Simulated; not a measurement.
# Bi6Cs2Pt, a composed functional: a self-consistent calculation at fixed positions

Program: an electronic-structure code (development build), plane waves with its own PAW datasets. The cell is a known structure type with other elements put in, at an estimated volume. It was generated, and needn't be a real material.

## Input

Lengths are in Å, energies in eV and positions fractional. Keys for the starting density, mixing and convergence are left out.

```yaml
crystal:
  lattice:
    - [0.0, 5.270119, 5.270119]
    - [5.270119, 0.0, 5.270119]
    - [5.270119, 5.270119, 0.0]
  atoms:
    - { symbol: Bi, position: [0.2392, 0.2392, 0.7608] }
    - { symbol: Bi, position: [0.7608, 0.7608, 0.2392] }
    - { symbol: Bi, position: [0.7608, 0.2392, 0.2392] }
    - { symbol: Bi, position: [0.2392, 0.7608, 0.7608] }
    - { symbol: Bi, position: [0.2392, 0.7608, 0.2392] }
    - { symbol: Bi, position: [0.7608, 0.2392, 0.7608] }
    - { symbol: Cs, position: [0.25, 0.25, 0.25] }
    - { symbol: Cs, position: [0.75, 0.75, 0.75] }
    - { symbol: Pt, position: [0.0, 0.0, 0.0] }
kpoints:
  mp_grid: { grid: [3, 3, 3], shift: [0.0, 0.0, 0.0] }
magnetization:
  spin_polarized: false
scf:
  occupations: { method: fermi_dirac }
  lower_state_search: "off"
hamiltonian:
  pseudopotentials: { kind: paw }
  xc: { exchange: b88, correlation: lda }
basis:
  ecutwfc: 420
```

## Result

- Free energy: -99401.7702 eV per cell, -11044.6411 eV per atom (its zero depends on the PAW datasets)
- Energy extrapolated to zero smearing: -99401.6586 eV per cell
- Valence electrons: 126
- k-points at the start of the run: 4
- Spin: not polarised

Electrons near each atom are the smooth valence density's integral over a sphere (radii in Å: Bi 1.40, Cs 1.40, Pt 1.40). The spheres may overlap, only waves up to 11 Å⁻¹ are summed, and the values aren't ionic charges.

| Atom | Electrons |
|---|---|
| Bi 1 | 12.94 |
| Bi 2 | 12.94 |
| Bi 3 | 12.94 |
| Bi 4 | 12.94 |
| Bi 5 | 12.94 |
| Bi 6 | 12.94 |
| Cs 7 | 6.79 |
| Cs 8 | 6.79 |
| Pt 9 | 17.78 |

Long-wave Fourier components of the smooth valence density, as its integral over the cell times exp(-iG·r), in electrons:

| h k l | d, Å | Re | Im |
|---|---|---|---|
| 0 0 1 | 6.085 | 20.9 | 0.00 |
| 0 1 0 | 6.085 | 20.9 | 0.00 |
| 1 0 0 | 6.085 | 20.9 | 0.00 |
| 1 1 1 | 6.085 | 20.9 | 0.00 |
| 0 1 1 | 5.270 | 26.9 | 0.00 |
| 1 0 1 | 5.270 | 26.9 | 0.00 |
| 1 1 0 | 5.270 | 26.9 | 0.00 |
| 0 1 -1 | 3.727 | 2.44 | 0.00 |
| 1 0 -1 | 3.727 | 2.44 | 0.00 |
| 1 1 2 | 3.727 | 2.44 | 0.00 |
| 1 2 1 | 3.727 | 2.44 | 0.00 |
| 1 -1 0 | 3.727 | 2.44 | 0.00 |
| 2 1 1 | 3.727 | 2.44 | 0.00 |
| 0 1 2 | 3.178 | 10.4 | 0.00 |

This state isn't known to be the ground state.
